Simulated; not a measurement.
# NH2, a composed functional: a self-consistent calculation at fixed positions

Program: an electronic-structure code (development build), plane waves with its own PAW datasets. The system is an isolated atom, molecule or cluster in a periodic box.

## Input

Lengths are in Å, energies in eV and positions fractional. Keys for the starting density, mixing and convergence are left out.

```yaml
crystal:
  lattice:
    - [7.330565, 0.0, 0.0]
    - [0.0, 8.429448, 0.0]
    - [0.0, 0.0, 8.394944]
  atoms:
    - { symbol: "N", position: [0.506767438, 0.535972921, 0.446163439], spin: 1.0 }
    - { symbol: H, position: [0.504718702, 0.574110218, 0.559838912] }
    - { symbol: H, position: [0.493232562, 0.425889782, 0.440161088] }
kpoints:
  mp_grid: { grid: [1, 1, 1], shift: [0.0, 0.0, 0.0] }
magnetization:
  spin_polarized: true
scf:
  occupations: { method: fermi_dirac, width: 0.0569 }
hamiltonian:
  pseudopotentials: { kind: paw }
  xc:
    exchange: { pbe: { weight: 1.0, kappa: 0.625, mu: 0.1267 } }
    correlation: pbe
basis:
  ecutwfc: 420
```

## Result

- Free energy: -406.3198 eV per cell, -135.4399 eV per atom (its zero depends on the PAW datasets)
- Energy extrapolated to zero smearing: -406.3198 eV per cell
- Valence electrons: 7
- k-points at the start of the run: 1
- Spin: collinear
- Total spin moment of the cell: about 1.0 μB

Electrons near each atom are the smooth valence density's integral over a sphere (radii in Å: N 1.02, H 0.66). The spheres may overlap, only waves up to 11 Å⁻¹ are summed, and the values aren't ionic charges. The spin moments are the program's own, from other spheres that don't overlap.

| Atom | Electrons | Spin moment, μB |
|---|---|---|
| N 1 | 5.06 | 0.19 |
| H 2 | 0.98 | -0.01 |
| H 3 | 1.13 | 0.00 |

Long-wave Fourier components of the smooth valence density, as its integral over the cell times exp(-iG·r), in electrons:

| h k l | d, Å | Re | Im |
|---|---|---|---|
| 0 1 0 | 8.429 | -6.30 | 1.19 |
| 0 0 1 | 8.395 | -6.16 | -1.74 |
| 1 0 0 | 7.331 | -6.47 | 0.21 |
| 0 1 1 | 5.948 | 5.76 | 0.55 |
| 0 1 -1 | 5.948 | 5.35 | -2.61 |
| 1 1 0 | 5.532 | 5.76 | -1.29 |
| 1 -1 0 | 5.532 | 5.92 | 0.90 |
| 1 0 1 | 5.522 | 5.78 | 1.42 |
| 1 0 -1 | 5.522 | 5.66 | -1.79 |
| 1 1 1 | 4.619 | -5.34 | -0.32 |
| 1 1 -1 | 4.619 | -4.86 | 2.56 |
| 1 -1 1 | 4.619 | -5.11 | -2.26 |
| 1 -1 -1 | 4.619 | -5.36 | 0.69 |
| 0 2 0 | 4.215 | 4.59 | -1.90 |

This state isn't known to be the ground state.
